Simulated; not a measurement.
# CeMn, PBE: a self-consistent calculation at fixed positions

Program: an electronic-structure code (development build), plane waves with its own PAW datasets. The cell is a known structure type with other elements put in, at an estimated volume. It was generated, and needn't be a real material.

## Input

Lengths are in Å, energies in eV and positions fractional. Keys for the starting density, mixing and convergence are left out.

```yaml
crystal:
  lattice:
    - [0.0, 2.737829, 2.737829]
    - [2.737829, 0.0, 2.737829]
    - [2.737829, 2.737829, 0.0]
  atoms:
    - { symbol: Ce, position: [0.0, 0.0, 0.0] }
    - { symbol: Mn, position: [0.5, 0.5, 0.5] }
kpoints:
  mp_grid: { grid: [6, 6, 6], shift: [0.0, 0.0, 0.0] }
magnetization:
  spin_polarized: false
scf:
  occupations: { method: fermi_dirac }
  lower_state_search: "off"
hamiltonian:
  pseudopotentials: { kind: paw }
  xc: pbe
basis:
  ecutwfc: 420
```

## Result

- Free energy: -10473.0956 eV per cell, -5236.5478 eV per atom (its zero depends on the PAW datasets)
- Energy extrapolated to zero smearing: -10473.0114 eV per cell
- Valence electrons: 27
- k-points at the start of the run: 16
- Spin: not polarised

Electrons near each atom are the smooth valence density's integral over a sphere (radii in Å: Ce 1.40, Mn 1.40). The spheres may overlap, only waves up to 11 Å⁻¹ are summed, and the values aren't ionic charges.

| Atom | Electrons |
|---|---|
| Ce 1 | 9.63 |
| Mn 2 | 14.69 |

Long-wave Fourier components of the smooth valence density, as its integral over the cell times exp(-iG·r), in electrons:

| h k l | d, Å | Re | Im |
|---|---|---|---|
| 0 0 1 | 3.161 | -5.80 | 0.00 |
| 0 1 0 | 3.161 | -5.80 | 0.00 |
| 1 0 0 | 3.161 | -5.80 | 0.00 |
| 1 1 1 | 3.161 | -5.80 | 0.00 |
| 0 1 1 | 2.738 | 13.6 | 0.00 |
| 1 0 1 | 2.738 | 13.6 | 0.00 |
| 1 1 0 | 2.738 | 13.6 | 0.00 |
| 0 1 -1 | 1.936 | 8.50 | 0.00 |
| 1 0 -1 | 1.936 | 8.50 | 0.00 |
| 1 1 2 | 1.936 | 8.50 | 0.00 |
| 1 2 1 | 1.936 | 8.50 | 0.00 |
| 1 -1 0 | 1.936 | 8.50 | 0.00 |
| 2 1 1 | 1.936 | 8.50 | 0.00 |
| 0 1 2 | 1.651 | -5.73 | 0.00 |

This state isn't known to be the ground state.
